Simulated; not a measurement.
# Hg2Ti4O8, r2SCAN: a self-consistent calculation at fixed positions

Program: an electronic-structure code (development build), plane waves with its own PAW datasets. The cell is a known structure type with other elements put in, then strained and with its atoms displaced. It was generated, and needn't be a real material.

## Input

Lengths are in Å, energies in eV and positions fractional. Keys for the starting density, mixing and convergence are left out.

```yaml
crystal:
  lattice:
    - [0.026181, 4.538027, 4.532304]
    - [4.58458, -0.022893, 4.581378]
    - [4.530406, 4.532927, 0.031281]
  atoms:
    - { symbol: Hg, position: [0.006377, 0.006621, 0.994971] }
    - { symbol: Hg, position: [0.242529, 0.267168, 0.252351] }
    - { symbol: Ti, position: [0.630292, 0.63119, 0.633895] }
    - { symbol: Ti, position: [0.11111, 0.613789, 0.655162] }
    - { symbol: Ti, position: [0.631474, 0.621012, 0.1283] }
    - { symbol: Ti, position: [0.623569, 0.102286, 0.638716] }
    - { symbol: O, position: [0.407845, 0.37522, 0.396871] }
    - { symbol: O, position: [0.430322, 0.850722, 0.851168] }
    - { symbol: O, position: [0.35578, 0.419455, 0.858454] }
    - { symbol: O, position: [0.852324, 0.421139, 0.873076] }
    - { symbol: O, position: [0.841699, 0.403724, 0.368848] }
    - { symbol: O, position: [0.854636, 0.859895, 0.857525] }
    - { symbol: O, position: [0.360984, 0.838931, 0.415568] }
    - { symbol: O, position: [0.863834, 0.87081, 0.395847] }
kpoints:
  mp_grid: { grid: [4, 4, 4], shift: [0.0, 0.0, 0.0] }
magnetization:
  spin_polarized: false
scf:
  occupations: { method: fermi_dirac }
  lower_state_search: "off"
hamiltonian:
  pseudopotentials: { kind: paw }
  xc: r2scan
basis:
  ecutwfc: 500
```

## Result

- Free energy: -42230.9493 eV per cell, -3016.4964 eV per atom (its zero depends on the PAW datasets)
- Energy extrapolated to zero smearing: -42230.7766 eV per cell
- Valence electrons: 136
- k-points at the start of the run: 36
- Spin: not polarised

Electrons near each atom are the smooth valence density's integral over a sphere (radii in Å: Hg 1.40, Ti 1.40, O 0.95). The spheres may overlap, only waves up to 11 Å⁻¹ are summed, and the values aren't ionic charges.

| Atom | Electrons |
|---|---|
| Hg 1 | 18.66 |
| Hg 2 | 18.72 |
| Ti 3 | 10.99 |
| Ti 4 | 11.03 |
| Ti 5 | 11.01 |
| Ti 6 | 10.96 |
| O 7 | 5.68 |
| O 8 | 5.74 |
| O 9 | 5.69 |
| O 10 | 5.73 |
| O 11 | 5.69 |
| O 12 | 5.72 |
| O 13 | 5.63 |
| O 14 | 5.67 |

Long-wave Fourier components of the smooth valence density, as its integral over the cell times exp(-iG·r), in electrons:

| h k l | d, Å | Re | Im |
|---|---|---|---|
| 0 1 0 | 5.296 | -2.83 | 2.09 |
| 1 1 1 | 5.260 | 1.37 | -2.38 |
| 1 0 0 | 5.220 | 1.61 | 0.98 |
| 0 0 1 | 5.212 | 1.80 | 2.85 |
| 1 0 1 | 4.547 | 1.78 | -0.80 |
| 0 1 1 | 4.544 | -6.78 | 1.72 |
| 1 1 0 | 4.541 | -3.40 | -0.44 |
| 1 2 1 | 3.241 | 27.5 | -5.12 |
| 1 -1 0 | 3.224 | 27.2 | 2.84 |
| 0 1 -1 | 3.219 | 27.3 | -2.41 |
| 2 1 1 | 3.207 | 28.0 | 1.32 |
| 1 1 2 | 3.204 | 27.1 | -1.19 |
| 1 0 -1 | 3.184 | 26.8 | 1.21 |
| 0 2 1 | 2.759 | 24.4 | 18.7 |

This state isn't known to be the ground state.
